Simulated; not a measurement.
# Pt2Nb2O6, r2SCAN: a self-consistent calculation at fixed positions

Program: an electronic-structure code (development build), plane waves with its own PAW datasets. The cell is a known structure type with other elements put in, at an estimated volume. It was generated, and needn't be a real material.

## Input

Lengths are in Å, energies in eV and positions fractional. Keys for the starting density, mixing and convergence are left out.

```yaml
crystal:
  lattice:
    - [2.5550915, 4.42554329, 0.0]
    - [-2.5550915, 4.42554329, 0.0]
    - [0.0, -2.95036219, 4.98438721]
  atoms:
    - { symbol: Pt, position: [0.357, 0.357, 0.071] }
    - { symbol: Pt, position: [0.643, 0.643, 0.929] }
    - { symbol: Nb, position: [0.1494, 0.1494, 0.4482] }
    - { symbol: Nb, position: [0.8506, 0.8506, 0.5518] }
    - { symbol: O, position: [0.545, 0.981, 0.717] }
    - { symbol: O, position: [0.191, 0.545, 0.717] }
    - { symbol: O, position: [0.981, 0.191, 0.717] }
    - { symbol: O, position: [0.455, 0.019, 0.283] }
    - { symbol: O, position: [0.809, 0.455, 0.283] }
    - { symbol: O, position: [0.019, 0.809, 0.283] }
kpoints:
  mp_grid: { grid: [4, 4, 4], shift: [0.0, 0.0, 0.0] }
magnetization:
  spin_polarized: false
scf:
  occupations: { method: gaussian, width: 0.0289 }
  lower_state_search: "off"
hamiltonian:
  pseudopotentials: { kind: paw }
  xc: r2scan
basis:
  ecutwfc: 500
```

## Result

- Free energy: -37609.1832 eV per cell, -3760.9183 eV per atom (its zero depends on the PAW datasets)
- Energy extrapolated to zero smearing: -37609.1805 eV per cell
- Valence electrons: 98
- k-points at the start of the run: 14
- Spin: not polarised

Electrons near each atom are the smooth valence density's integral over a sphere (radii in Å: Pt 1.40, Nb 1.40, O 0.95). The spheres may overlap, only waves up to 11 Å⁻¹ are summed, and the values aren't ionic charges.

| Atom | Electrons |
|---|---|
| Pt 1 | 16.86 |
| Pt 2 | 16.86 |
| Nb 3 | 12.76 |
| Nb 4 | 12.76 |
| O 5 | 5.88 |
| O 6 | 5.88 |
| O 7 | 5.88 |
| O 8 | 5.88 |
| O 9 | 5.88 |
| O 10 | 5.88 |

Long-wave Fourier components of the smooth valence density, as its integral over the cell times exp(-iG·r), in electrons:

| h k l | d, Å | Re | Im |
|---|---|---|---|
| 0 0 1 | 4.984 | 1.41 | 0.00 |
| 1 1 -1 | 4.244 | -2.54 | 0.00 |
| 0 1 0 | 4.244 | -2.54 | 0.00 |
| 1 0 0 | 4.244 | -2.54 | 0.00 |
| 0 1 -1 | 3.808 | -16.9 | 0.00 |
| 1 1 0 | 3.808 | -16.9 | 0.00 |
| 1 0 -1 | 3.808 | -16.9 | 0.00 |
| 0 1 1 | 2.856 | -25.4 | 0.00 |
| 1 0 1 | 2.856 | -25.4 | 0.00 |
| 1 1 -2 | 2.856 | -25.4 | 0.00 |
| 1 2 -1 | 2.555 | 19.3 | 0.00 |
| 1 -1 0 | 2.555 | 19.3 | 0.00 |
| 2 1 -1 | 2.555 | 19.3 | 0.00 |
| 0 0 2 | 2.492 | -1.43 | 0.00 |

This state isn't known to be the ground state.
